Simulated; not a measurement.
# Ca2Ti2N4, PBE: a self-consistent calculation at fixed positions

Program: an electronic-structure code (development build), plane waves with its own PAW datasets. The cell is strained, with displaced atoms. It was generated, and needn't be a real material.

## Input

Lengths are in Å, energies in eV and positions fractional. Keys for the starting density, mixing and convergence are left out.

```yaml
crystal:
  lattice:
    - [4.025767, 0.005238, 0.033635]
    - [0.004807, 3.732529, -0.032593]
    - [0.064442, -0.068036, 7.734845]
  atoms:
    - { symbol: Ca, position: [0.258071, 0.756855, 0.850752] }
    - { symbol: Ca, position: [0.746292, 0.239212, 0.153406] }
    - { symbol: Ti, position: [0.25158, 0.74842, 0.415981] }
    - { symbol: Ti, position: [0.74713, 0.256761, 0.578856] }
    - { symbol: "N", position: [0.243402, 0.256828, 0.526484] }
    - { symbol: "N", position: [0.750674, 0.757807, 0.473092] }
    - { symbol: "N", position: [0.249843, 0.759991, 0.162881] }
    - { symbol: "N", position: [0.742258, 0.245526, 0.835549] }
kpoints:
  mp_grid: { grid: [5, 5, 3], shift: [0.5, 0.0, 0.0] }
magnetization:
  spin_polarized: false
scf:
  occupations: { method: fermi_dirac }
  lower_state_search: "off"
hamiltonian:
  pseudopotentials: { kind: paw }
  xc: pbe
basis:
  ecutwfc: 420
```

## Result

- Free energy: -10179.7475 eV per cell, -1272.4684 eV per atom (its zero depends on the PAW datasets)
- Energy extrapolated to zero smearing: -10179.7454 eV per cell
- Valence electrons: 64
- k-points at the start of the run: 38
- Spin: not polarised

Electrons near each atom are the smooth valence density's integral over a sphere (radii in Å: Ca 1.40, Ti 1.40, N 1.02). The spheres may overlap, only waves up to 11 Å⁻¹ are summed, and the values aren't ionic charges.

| Atom | Electrons |
|---|---|
| Ca 1 | 8.44 |
| Ca 2 | 8.43 |
| Ti 3 | 11.64 |
| Ti 4 | 11.65 |
| N 5 | 4.96 |
| N 6 | 4.96 |
| N 7 | 4.73 |
| N 8 | 4.71 |

Long-wave Fourier components of the smooth valence density, as its integral over the cell times exp(-iG·r), in electrons:

| h k l | d, Å | Re | Im |
|---|---|---|---|
| 0 0 1 | 7.733 | -13.1 | -0.42 |
| 1 0 0 | 4.025 | -0.78 | 0.00 |
| 0 0 2 | 3.867 | 8.33 | 0.40 |
| 0 1 0 | 3.732 | 0.69 | 0.01 |
| 1 0 1 | 3.595 | -3.53 | -0.62 |
| 1 0 -1 | 3.546 | 2.79 | 0.02 |
| 0 1 -1 | 3.385 | -4.71 | 0.72 |
| 0 1 1 | 3.338 | 6.48 | -0.14 |
| 1 0 2 | 2.812 | 14.0 | -0.22 |
| 1 0 -2 | 2.765 | -13.4 | 0.34 |
| 1 1 0 | 2.741 | 23.7 | 0.05 |
| 1 -1 0 | 2.733 | -23.7 | 0.15 |
| 0 1 -2 | 2.709 | 17.1 | -0.13 |
| 0 1 2 | 2.662 | -17.9 | 0.00 |

This state isn't known to be the ground state.
